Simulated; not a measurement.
# Sb12Co4, PBE: a self-consistent calculation at fixed positions

Program: an electronic-structure code (development build), plane waves with its own PAW datasets. The cell is a slab in vacuum. It was generated, and needn't be a real material.

## Input

Lengths are in Å, energies in eV and positions fractional. Keys for the starting density, mixing and convergence are left out.

```yaml
crystal:
  lattice:
    - [7.736103, 0.0, 0.0]
    - [2.789361, 7.319522, 0.0]
    - [0.0, 0.0, 19.291096]
  atoms:
    - { symbol: Sb, position: [0.582079, 0.777071, 0.03999] }
    - { symbol: Sb, position: [0.237874, 0.114165, 0.03532] }
    - { symbol: Sb, position: [0.899058, 0.789347, 0.243628] }
    - { symbol: Sb, position: [0.20653, 0.4763, 0.241737] }
    - { symbol: Sb, position: [0.468199, 0.034637, 0.18794] }
    - { symbol: Sb, position: [0.304116, 0.861942, 0.298055] }
    - { symbol: Sb, position: [0.949481, 0.553012, 0.072977] }
    - { symbol: Sb, position: [0.66029, 0.175565, 0.308805] }
    - { symbol: Sb, position: [0.647926, 0.556363, 0.18957] }
    - { symbol: Sb, position: [0.436117, 0.387144, 0.095541] }
    - { symbol: Sb, position: [0.81086, 0.023741, 0.09236] }
    - { symbol: Sb, position: [0.948682, 0.22341, 0.186949] }
    - { symbol: Co, position: [0.7122, 0.792709, 0.13283] }
    - { symbol: Co, position: [0.475466, 0.550906, 0.30095] }
    - { symbol: Co, position: [0.99081, 0.004199, 0.304414] }
    - { symbol: Co, position: [0.236847, 0.261721, 0.132386] }
kpoints:
  mp_grid: { grid: [3, 3, 1], shift: [0.0, 0.5, 0.0] }
magnetization:
  spin_polarized: false
scf:
  occupations: { method: gaussian, width: 0.1165 }
  lower_state_search: "off"
hamiltonian:
  pseudopotentials: { kind: paw }
  xc: pbe
basis:
  ecutwfc: 420
```

## Result

- Free energy: -98309.2090 eV per cell, -6144.3256 eV per atom (its zero depends on the PAW datasets)
- Energy extrapolated to zero smearing: -98309.1632 eV per cell
- Valence electrons: 248
- k-points at the start of the run: 5
- Spin: not polarised

Electrons near each atom are the smooth valence density's integral over a sphere (radii in Å: Sb 1.40, Co 1.39). The spheres may overlap, only waves up to 11 Å⁻¹ are summed, and the values aren't ionic charges.

| Atom | Electrons |
|---|---|
| Sb 1 | 13.40 |
| Sb 2 | 13.16 |
| Sb 3 | 13.20 |
| Sb 4 | 13.09 |
| Sb 5 | 13.25 |
| Sb 6 | 13.27 |
| Sb 7 | 13.09 |
| Sb 8 | 13.06 |
| Sb 9 | 13.22 |
| Sb 10 | 13.17 |
| Sb 11 | 13.13 |
| Sb 12 | 13.10 |
| Co 13 | 17.99 |
| Co 14 | 16.62 |
| Co 15 | 16.90 |
| Co 16 | 17.62 |

Long-wave Fourier components of the smooth valence density, as its integral over the cell times exp(-iG·r), in electrons:

| h k l | d, Å | Re | Im |
|---|---|---|---|
| 0 0 1 | 19.291 | 86.5 | -185 |
| 0 0 2 | 9.646 | -64.9 | -77.2 |
| 0 1 0 | 7.319 | 14.3 | -0.05 |
| 1 0 0 | 7.229 | -13.2 | 8.74 |
| 0 1 1 | 6.843 | 1.06 | -13.4 |
| 0 1 -1 | 6.843 | 0.35 | 2.77 |
| 1 0 1 | 6.769 | 2.15 | 14.6 |
| 1 0 -1 | 6.769 | -12.9 | -0.18 |
| 0 0 3 | 6.430 | 0.60 | -1.80 |
| 1 1 0 | 6.410 | -17.1 | 0.91 |
| 1 1 1 | 6.083 | -46.1 | -11.3 |
| 1 1 -1 | 6.083 | -61.7 | -5.45 |
| 0 1 2 | 5.831 | -10.8 | 3.54 |
| 0 1 -2 | 5.831 | 12.7 | -11.3 |

This state isn't known to be the ground state.
